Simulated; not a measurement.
# NbN, PBE with spin-orbit coupling: a self-consistent calculation at fixed positions

Program: an electronic-structure code (development build), plane waves with its own PAW datasets. The cell matches entry 1537822 of the Crystallography Open Database, at 1.015 times its volume per atom.

## Input

Lengths are in Å, energies in eV and positions fractional. Keys for the starting density, mixing and convergence are left out.

```yaml
crystal:
  lattice:
    - [0.0, 2.200507, 2.200507]
    - [2.200507, 0.0, 2.200507]
    - [2.200507, 2.200507, 0.0]
  atoms:
    - { symbol: Nb, position: [0.5, 0.5, 0.5], spin: 1, spin_axis: [0.70711, 0.70711, 0.0] }
    - { symbol: "N", position: [0.0, 0.0, 0.0] }
kpoints:
  mp_grid: { grid: [7, 7, 7], shift: [0.0, 0.0, 0.0] }
magnetization:
  noncollinear: true
  spin_orbit: true
scf:
  occupations: { method: fermi_dirac }
hamiltonian:
  pseudopotentials: { kind: paw_fr }
  xc: pbe
basis:
  ecutwfc: 420
```

## Result

- Free energy: -4939.2367 eV per cell, -2469.6183 eV per atom (its zero depends on the PAW datasets)
- Energy extrapolated to zero smearing: -4939.2212 eV per cell
- Valence electrons: 18
- k-points at the start of the run: 64
- Spin: spinor wavefunctions, with every site's spin moment under 0.01 μB

Electrons near each atom are the smooth valence density's integral over a sphere (radii in Å: Nb 1.40, N 1.02). The spheres may overlap, only waves up to 11 Å⁻¹ are summed, and the values aren't ionic charges.

| Atom | Electrons |
|---|---|
| Nb 1 | 11.74 |
| N 2 | 5.08 |

Long-wave Fourier components of the smooth valence density, as its integral over the cell times exp(-iG·r), in electrons:

| h k l | d, Å | Re | Im |
|---|---|---|---|
| 0 1 0 | 2.541 | -2.59 | 0.00 |
| 1 0 0 | 2.541 | -2.59 | 0.00 |
| 1 1 1 | 2.541 | -2.59 | 0.00 |
| 0 0 1 | 2.541 | -2.59 | 0.00 |
| 0 1 1 | 2.200 | 6.84 | 0.00 |
| 1 0 1 | 2.200 | 6.84 | 0.00 |
| 1 1 0 | 2.200 | 6.84 | 0.00 |
| 1 2 1 | 1.556 | 3.18 | 0.00 |
| 1 -1 0 | 1.556 | 3.18 | 0.00 |
| 2 1 1 | 1.556 | 3.18 | 0.00 |
| 0 1 -1 | 1.556 | 3.18 | 0.00 |
| 1 0 -1 | 1.556 | 3.18 | 0.00 |
| 1 1 2 | 1.556 | 3.18 | 0.00 |
| 0 2 1 | 1.327 | -0.43 | 0.00 |

This state isn't known to be the ground state.
